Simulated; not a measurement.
# Si2Ga2Lu, PBE0: a self-consistent calculation at fixed positions

Program: an electronic-structure code (development build), plane waves with its own PAW datasets. The cell is a known structure type with other elements put in, then strained and with its atoms displaced. It was generated, and needn't be a real material.

## Input

Lengths are in Å, energies in eV and positions fractional. Keys for the starting density, mixing and convergence are left out.

```yaml
crystal:
  lattice:
    - [-0.023016, 4.126645, 0.11449]
    - [4.219354, -0.023016, 0.032753]
    - [2.058349, 1.912624, -5.013683]
  atoms:
    - { symbol: Si, position: [0.38265, 0.37059, 0.252239] }
    - { symbol: Si, position: [0.612686, 0.644473, 0.725098] }
    - { symbol: Ga, position: [0.782113, 0.302158, 0.475927] }
    - { symbol: Ga, position: [0.209, 0.740008, 0.537104] }
    - { symbol: Lu, position: [0.034435, 0.019708, 0.987051] }
kpoints:
  mp_grid: { grid: [3, 3, 2], shift: [0, 0, 0] }
magnetization:
  spin_polarized: false
scf:
  occupations: { method: fermi_dirac, width: 0.0338 }
hamiltonian:
  pseudopotentials: { kind: paw }
  xc: pbe0
basis:
  ecutwfc: 420
```

## Result

The hybrid ran on the mesh above. Its free energy and density were then corrected to a 5×5×4 mesh, by adding the change that a PBE run showed between the two meshes.

- Free energy: -23569.1572 eV per cell, -4713.8314 eV per atom (its zero depends on the PAW datasets)
- Valence electrons: 59
- k-points at the start of the run: 10
- Spin: not polarised

Electrons near each atom are the smooth valence density's integral over a sphere (radii in Å: Si 1.40, Ga 1.40, Lu 1.40). The spheres may overlap, only waves up to 11 Å⁻¹ are summed, and the values aren't ionic charges.

| Atom | Electrons |
|---|---|
| Si 1 | 3.53 |
| Si 2 | 3.71 |
| Ga 3 | 12.49 |
| Ga 4 | 12.53 |
| Lu 5 | 22.74 |

Long-wave Fourier components of the smooth valence density, as its integral over the cell times exp(-iG·r), in electrons:

| h k l | d, Å | Re | Im |
|---|---|---|---|
| 0 0 1 | 5.081 | -1.22 | 2.62 |
| 0 1 0 | 3.919 | 12.9 | -1.76 |
| 1 0 0 | 3.895 | 20.8 | -4.11 |
| 0 1 1 | 3.874 | 16.8 | -0.92 |
| 1 0 1 | 3.748 | 16.1 | -2.78 |
| 1 -1 0 | 2.966 | 1.14 | -4.35 |
| 1 1 1 | 2.931 | 1.00 | -1.70 |
| 1 0 -1 | 2.691 | 9.41 | -5.26 |
| 0 1 -1 | 2.662 | 23.1 | -3.96 |
| 0 1 2 | 2.621 | 19.8 | 0.05 |
| 1 1 0 | 2.596 | 29.8 | -6.82 |
| 1 -1 -1 | 2.594 | 31.3 | 0.55 |
| 1 0 2 | 2.549 | 13.8 | -0.52 |
| 0 0 2 | 2.541 | 29.2 | 1.04 |

This state isn't known to be the ground state.
